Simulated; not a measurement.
# Pt4B2Sr4, PBE: a self-consistent calculation at fixed positions

Program: an electronic-structure code (development build), plane waves with its own PAW datasets. The cell is a known structure type with other elements put in, then strained and with its atoms displaced. It was generated, and needn't be a real material.

## Input

Lengths are in Å, energies in eV and positions fractional. Keys for the starting density, mixing and convergence are left out.

```yaml
crystal:
  lattice:
    - [4.620969, 2.737055, 0.022727]
    - [4.613262, -2.723844, 0.018012]
    - [1.669223, -0.00393, -7.407028]
  atoms:
    - { symbol: Pt, position: [0.278333, 0.974543, 0.98433] }
    - { symbol: Pt, position: [0.029238, 0.738505, 0.498505] }
    - { symbol: Pt, position: [0.725722, 0.990938, 0.999603] }
    - { symbol: Pt, position: [0.012961, 0.25354, 0.500945] }
    - { symbol: B, position: [0.127869, 0.875678, 0.759057] }
    - { symbol: B, position: [0.895738, 0.112237, 0.260246] }
    - { symbol: Sr, position: [0.450439, 0.23965, 0.662678] }
    - { symbol: Sr, position: [0.784859, 0.519548, 0.839373] }
    - { symbol: Sr, position: [0.502246, 0.799545, 0.375323] }
    - { symbol: Sr, position: [0.197111, 0.499432, 0.12446] }
kpoints:
  mp_grid: { grid: [4, 4, 3], shift: [0.0, 0.5, 0.0] }
magnetization:
  spin_polarized: false
scf:
  occupations: { method: fermi_dirac }
  lower_state_search: "off"
hamiltonian:
  pseudopotentials: { kind: paw }
  xc: pbe
basis:
  ecutwfc: 420
```

## Result

- Free energy: -64582.2504 eV per cell, -6458.2250 eV per atom (its zero depends on the PAW datasets)
- Energy extrapolated to zero smearing: -64582.2036 eV per cell
- Valence electrons: 118
- k-points at the start of the run: 24
- Spin: not polarised

Electrons near each atom are the smooth valence density's integral over a sphere (radii in Å: Pt 1.40, B 1.15, Sr 1.40). The spheres may overlap, only waves up to 11 Å⁻¹ are summed, and the values aren't ionic charges.

| Atom | Electrons |
|---|---|
| Pt 1 | 17.28 |
| Pt 2 | 17.22 |
| Pt 3 | 17.22 |
| Pt 4 | 17.21 |
| B 5 | 2.52 |
| B 6 | 2.38 |
| Sr 7 | 8.35 |
| Sr 8 | 8.32 |
| Sr 9 | 8.32 |
| Sr 10 | 8.30 |

Long-wave Fourier components of the smooth valence density, as its integral over the cell times exp(-iG·r), in electrons:

| h k l | d, Å | Re | Im |
|---|---|---|---|
| 0 0 1 | 7.414 | -0.01 | 4.08 |
| 1 0 0 | 4.678 | 17.5 | -5.87 |
| 0 1 0 | 4.665 | 19.4 | 3.75 |
| 1 1 0 | 4.509 | -8.14 | -0.56 |
| 1 1 1 | 4.284 | -1.72 | 1.15 |
| 1 0 1 | 4.169 | -25.8 | 2.19 |
| 0 1 1 | 4.166 | 25.5 | 2.02 |
| 1 0 -1 | 3.773 | -17.5 | 4.79 |
| 0 1 -1 | 3.761 | 12.4 | 2.96 |
| 0 0 2 | 3.707 | 42.4 | 3.20 |
| 1 1 -1 | 3.529 | -4.21 | 2.56 |
| 1 1 2 | 3.225 | 16.0 | 0.52 |
| 0 1 2 | 3.076 | 10.5 | 8.37 |
| 1 0 2 | 3.075 | 9.87 | -5.38 |

This state isn't known to be the ground state.
